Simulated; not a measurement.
# Pb4Cl2, a composed functional: a self-consistent calculation at fixed positions

Program: an electronic-structure code (development build), plane waves with its own PAW datasets. The cell is a known structure type with other elements put in, at an estimated volume. It was generated, and needn't be a real material.

## Input

Lengths are in Å, energies in eV and positions fractional. Keys for the starting density, mixing and convergence are left out.

```yaml
crystal:
  lattice:
    - [4.456727, 0.0, 0.0]
    - [0.0, 4.456727, 0.0]
    - [0.0, 0.0, 9.224988]
  atoms:
    - { symbol: Pb, position: [0.0, 0.0, 0.0] }
    - { symbol: Pb, position: [0.5, 0.5, 0.0] }
    - { symbol: Pb, position: [0.5, 0.0, 0.63] }
    - { symbol: Pb, position: [0.0, 0.5, 0.37] }
    - { symbol: Cl, position: [0.5, 0.0, 0.28] }
    - { symbol: Cl, position: [0.0, 0.5, 0.72] }
kpoints:
  mp_grid: { grid: [4, 4, 2], shift: [0.5, 0.5, 0.0] }
magnetization:
  spin_polarized: false
scf:
  occupations: { method: gaussian, width: 0.0438 }
  lower_state_search: "off"
hamiltonian:
  pseudopotentials: { kind: paw }
  xc: { exchange: slater, correlation: pbe }
basis:
  ecutwfc: 420
```

## Result

- Free energy: -48073.6192 eV per cell, -8012.2699 eV per atom (its zero depends on the PAW datasets)
- Energy extrapolated to zero smearing: -48073.6141 eV per cell
- Valence electrons: 70
- k-points at the start of the run: 6
- Spin: not polarised

Electrons near each atom are the smooth valence density's integral over a sphere (radii in Å: Pb 1.40, Cl 1.28). The spheres may overlap, only waves up to 11 Å⁻¹ are summed, and the values aren't ionic charges.

| Atom | Electrons |
|---|---|
| Pb 1 | 11.92 |
| Pb 2 | 11.92 |
| Pb 3 | 11.77 |
| Pb 4 | 11.77 |
| Cl 5 | 6.04 |
| Cl 6 | 6.04 |

Long-wave Fourier components of the smooth valence density, as its integral over the cell times exp(-iG·r), in electrons:

| h k l | d, Å | Re | Im |
|---|---|---|---|
| 0 0 1 | 9.225 | 5.74 | 0.00 |
| 0 0 2 | 4.612 | 9.76 | 0.00 |
| 0 1 1 | 4.013 | 0.00 | 4.50 |
| 0 1 -1 | 4.013 | 0.00 | -4.50 |
| 1 0 1 | 4.013 | 0.00 | -4.50 |
| 1 0 -1 | 4.013 | 0.00 | 4.50 |
| 0 1 2 | 3.205 | 0.00 | -12.9 |
| 0 1 -2 | 3.205 | 0.00 | 12.9 |
| 1 0 2 | 3.205 | 0.00 | 12.9 |
| 1 0 -2 | 3.205 | 0.00 | -12.9 |
| 1 1 0 | 3.151 | -7.43 | 0.00 |
| 1 -1 0 | 3.151 | -7.43 | 0.00 |
| 0 0 3 | 3.075 | 30.7 | 0.00 |
| 1 1 1 | 2.982 | 26.0 | 0.00 |

This state isn't known to be the ground state.
